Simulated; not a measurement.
# F6Na2Ni2, r2SCAN: a self-consistent calculation at fixed positions

Program: an electronic-structure code (development build), plane waves with its own PAW datasets. The cell is strained, with displaced atoms. It was generated, and needn't be a real material.

## Input

Lengths are in Å, energies in eV and positions fractional. Keys for the starting density, mixing and convergence are left out.

```yaml
crystal:
  lattice:
    - [3.019221, -0.002496, -0.085034]
    - [1.513759, -5.137508, -0.121496]
    - [0.207985, -0.116238, -7.608903]
  atoms:
    - { symbol: F, position: [0.897388, 0.145834, 0.73738] }
    - { symbol: F, position: [0.082324, 0.846581, 0.23951] }
    - { symbol: F, position: [0.623923, 0.72462, 0.940384] }
    - { symbol: F, position: [0.304958, 0.265264, 0.429264] }
    - { symbol: F, position: [0.377254, 0.228173, 0.058265] }
    - { symbol: F, position: [0.555125, 0.770165, 0.552904] }
    - { symbol: Na, position: [0.270066, 0.531211, 0.731586] }
    - { symbol: Na, position: [0.747968, 0.525719, 0.242782] }
    - { symbol: Ni, position: [0.983043, 0.993201, 0.989379], spin: 2.0 }
    - { symbol: Ni, position: [0.013403, 0.021394, 0.503205], spin: 2.0 }
kpoints:
  mp_grid: { grid: [6, 4, 3], shift: [0.5, 0.5, 0.0] }
magnetization:
  spin_polarized: true
  magnetic_field: -327.55
scf:
  occupations: { method: fermi_dirac, width: 0.0246 }
hamiltonian:
  pseudopotentials: { kind: paw }
  xc: r2scan
basis:
  ecutwfc: 500
```

## Result

- Free energy: -19533.7524 eV per cell, -1953.3752 eV per atom (its zero depends on the PAW datasets)
- Energy extrapolated to zero smearing: -19533.7524 eV per cell
- Valence electrons: 96
- k-points at the start of the run: 36
- Spin: collinear
- Total spin moment of the cell: about -4.0 μB

Electrons near each atom are the smooth valence density's integral over a sphere (radii in Å: F 0.96, Na 1.40, Ni 1.38). The spheres may overlap, only waves up to 11 Å⁻¹ are summed, and the values aren't ionic charges. The spin moments are the program's own, from other spheres that don't overlap.

| Atom | Electrons | Spin moment, μB |
|---|---|---|
| F 1 | 6.76 | -0.07 |
| F 2 | 6.75 | -0.07 |
| F 3 | 6.74 | -0.07 |
| F 4 | 6.77 | -0.07 |
| F 5 | 6.74 | -0.08 |
| F 6 | 6.78 | -0.07 |
| Na 7 | 8.36 | 0.00 |
| Na 8 | 8.35 | 0.00 |
| Ni 9 | 17.42 | -1.71 |
| Ni 10 | 17.88 | -1.65 |

Long-wave Fourier components of the smooth valence density, as the integral over the cell of the density times exp(-iG·r), in electrons:

| h k l | d, Å | Re | Im |
|---|---|---|---|
| 0 0 1 | 7.597 | -0.57 | 0.71 |
| 0 1 0 | 5.135 | 24.0 | 1.50 |
| 0 1 1 | 4.316 | 0.89 | 4.51 |
| 0 1 -1 | 4.195 | -0.50 | 1.53 |
| 0 0 2 | 3.799 | 20.4 | -1.67 |
| 0 1 2 | 3.099 | 34.0 | -2.61 |
| 0 1 -2 | 3.010 | 32.7 | -3.43 |
| 1 1 0 | 2.894 | 22.3 | -3.89 |
| 1 0 0 | 2.893 | 19.6 | -2.34 |
| 1 1 1 | 2.762 | -3.96 | 11.5 |
| 1 0 1 | 2.745 | 0.86 | 4.99 |
| 1 0 -1 | 2.665 | -2.34 | 6.63 |
| 1 1 -1 | 2.650 | 3.21 | -0.61 |
| 0 2 0 | 2.567 | 13.5 | -7.48 |

This state isn't known to be the ground state.
